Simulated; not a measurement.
# Ru12Tm4B8, a composed functional: a self-consistent calculation at fixed positions

Program: an electronic-structure code (development build), plane waves with its own PAW datasets. The cell is strained, with displaced atoms. It was generated, and needn't be a real material.

## Input

Lengths are in Å, energies in eV and positions fractional. Keys for the starting density, mixing and convergence are left out.

```yaml
crystal:
  lattice:
    - [2.63533, 4.823765, -5.93032]
    - [-2.817218, 4.817143, -0.087644]
    - [2.765416, 4.6756, 5.872962]
  atoms:
    - { symbol: Ru, position: [0.118485, 0.499619, 0.372858] }
    - { symbol: Ru, position: [0.623711, 0.50295, 0.87402] }
    - { symbol: Ru, position: [0.369584, 0.498522, 0.126317] }
    - { symbol: Ru, position: [0.870872, 0.50898, 0.623212] }
    - { symbol: Ru, position: [0.128341, 0.994482, 0.368449] }
    - { symbol: Ru, position: [0.621748, 0.996735, 0.870625] }
    - { symbol: Ru, position: [0.378783, 0.002792, 0.127101] }
    - { symbol: Ru, position: [0.874838, 0.006535, 0.627199] }
    - { symbol: Ru, position: [0.377515, 0.506251, 0.629035] }
    - { symbol: Ru, position: [0.125613, 0.490937, 0.879542] }
    - { symbol: Ru, position: [0.877746, 0.493474, 0.119431] }
    - { symbol: Ru, position: [0.622218, 0.502717, 0.369681] }
    - { symbol: Tm, position: [0.997667, 0.018294, 0.998445] }
    - { symbol: Tm, position: [0.500404, 0.993667, 0.496813] }
    - { symbol: Tm, position: [0.251678, 0.003795, 0.746704] }
    - { symbol: Tm, position: [0.756832, 0.989411, 0.255957] }
    - { symbol: B, position: [0.163589, 0.33024, 0.157846] }
    - { symbol: B, position: [0.670399, 0.337199, 0.664679] }
    - { symbol: B, position: [0.412516, 0.347326, 0.928647] }
    - { symbol: B, position: [0.915013, 0.324591, 0.412816] }
    - { symbol: B, position: [0.32849, 0.681646, 0.325106] }
    - { symbol: B, position: [0.088639, 0.663576, 0.587333] }
    - { symbol: B, position: [0.839924, 0.666741, 0.829916] }
    - { symbol: B, position: [0.585103, 0.664242, 0.077392] }
kpoints:
  mp_grid: { grid: [3, 4, 3], shift: [0.0, 0.0, 0.5] }
magnetization:
  spin_polarized: false
scf:
  occupations: { method: methfessel_paxton, width: 0.0245 }
  lower_state_search: "off"
hamiltonian:
  pseudopotentials: { kind: paw }
  xc: { exchange: b88, correlation: pbe }
basis:
  ecutwfc: 420
```

## Result

- Free energy: -123780.0298 eV per cell, -5157.5012 eV per atom (its zero depends on the PAW datasets)
- Energy extrapolated to zero smearing: -123780.0295 eV per cell
- Valence electrons: 308
- k-points at the start of the run: 19
- Spin: not polarised

Electrons near each atom are the smooth valence density's integral over a sphere (radii in Å: Ru 1.40, Tm 1.40, B 1.15). The spheres may overlap, only waves up to 11 Å⁻¹ are summed, and the values aren't ionic charges.

| Atom | Electrons |
|---|---|
| Ru 1 | 15.48 |
| Ru 2 | 15.58 |
| Ru 3 | 15.63 |
| Ru 4 | 15.56 |
| Ru 5 | 15.58 |
| Ru 6 | 15.45 |
| Ru 7 | 15.58 |
| Ru 8 | 15.54 |
| Ru 9 | 15.51 |
| Ru 10 | 15.69 |
| Ru 11 | 15.61 |
| Ru 12 | 15.56 |
| Tm 13 | 21.00 |
| Tm 14 | 20.99 |
| Tm 15 | 20.97 |
| Tm 16 | 20.99 |
| B 17 | 3.33 |
| B 18 | 3.22 |
| B 19 | 3.27 |
| B 20 | 3.16 |
| B 21 | 3.24 |
| B 22 | 3.14 |
| B 23 | 3.27 |
| B 24 | 3.21 |

Long-wave Fourier components of the smooth valence density, as its integral over the cell times exp(-iG·r), in electrons:

| h k l | d, Å | Re | Im |
|---|---|---|---|
| 0 0 1 | 7.402 | 0.43 | -0.69 |
| 1 0 0 | 7.357 | 0.47 | 0.08 |
| 1 0 -1 | 5.899 | 2.15 | -0.10 |
| 1 1 0 | 5.106 | -2.13 | -4.29 |
| 0 1 1 | 4.981 | -1.51 | -5.17 |
| 0 1 0 | 4.828 | 16.5 | -0.28 |
| 1 1 1 | 4.781 | 16.6 | -0.97 |
| 1 0 1 | 4.729 | 16.7 | -2.65 |
| 1 1 -1 | 3.794 | -1.48 | -1.55 |
| 2 1 0 | 3.760 | 0.14 | 0.34 |
| 0 0 2 | 3.701 | -2.22 | 1.25 |
| 1 -1 -1 | 3.681 | 1.66 | 2.50 |
| 2 0 0 | 3.679 | 1.14 | 2.31 |
| 0 1 2 | 3.671 | -3.02 | -0.81 |

This state isn't known to be the ground state.
